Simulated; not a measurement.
# Rb, r2SCAN: a self-consistent calculation at fixed positions

Program: an electronic-structure code (development build), plane waves with its own PAW datasets. The cell is a known structure type with other elements put in, then strained and with its atoms displaced. It was generated, and needn't be a real material.

## Input

Lengths are in Å, energies in eV and positions fractional. Keys for the starting density, mixing and convergence are left out.

```yaml
crystal:
  lattice:
    - [-2.289404, 2.348159, 1.897089]
    - [2.34826, -2.383954, 2.012047]
    - [2.324931, 2.41948, -1.940563]
  atoms:
    - { symbol: Rb, position: [0.923184, 0.974467, 0.007658] }
kpoints:
  mp_grid: { grid: [6, 6, 5], shift: [0.5, 0.5, 0.5] }
magnetization:
  spin_polarized: false
scf:
  occupations: { method: fermi_dirac }
  lower_state_search: "off"
hamiltonian:
  pseudopotentials: { kind: paw }
  xc: r2scan
basis:
  ecutwfc: 500
```

## Result

- Free energy: -3277.2934 eV per cell, -3277.2934 eV per atom (its zero depends on the PAW datasets)
- Energy extrapolated to zero smearing: -3277.2726 eV per cell
- Valence electrons: 9
- k-points at the start of the run: 90
- Spin: not polarised

Electrons near each atom are the smooth valence density's integral over a sphere (radii in Å: Rb 1.40). The spheres may overlap, only waves up to 11 Å⁻¹ are summed, and the values aren't ionic charges.

| Atom | Electrons |
|---|---|
| Rb 1 | 7.50 |

Long-wave Fourier components of the smooth valence density, as its integral over the cell times exp(-iG·r), in electrons:

| h k l | d, Å | Re | Im |
|---|---|---|---|
| 0 0 1 | 3.362 | 4.64 | -0.22 |
| 1 -1 0 | 3.311 | 4.35 | 1.45 |
| 0 1 -1 | 3.050 | 4.13 | 0.88 |
| 0 1 0 | 3.043 | 4.17 | 0.67 |
| 1 0 0 | 2.995 | 3.67 | 1.92 |
| 1 0 -1 | 2.953 | 3.51 | 2.06 |
| 1 -1 1 | 2.383 | 2.79 | 0.78 |
| 1 -1 -1 | 2.336 | 2.59 | 1.00 |
| 1 1 -1 | 1.954 | 1.31 | 1.09 |
| 1 -2 1 | 1.880 | 1.49 | 0.17 |
| 0 1 -2 | 1.877 | 1.45 | 0.38 |
| 1 0 1 | 1.872 | 1.34 | 0.62 |
| 0 1 1 | 1.872 | 1.47 | 0.17 |
| 1 -2 0 | 1.867 | 1.45 | 0.24 |

This state isn't known to be the ground state.
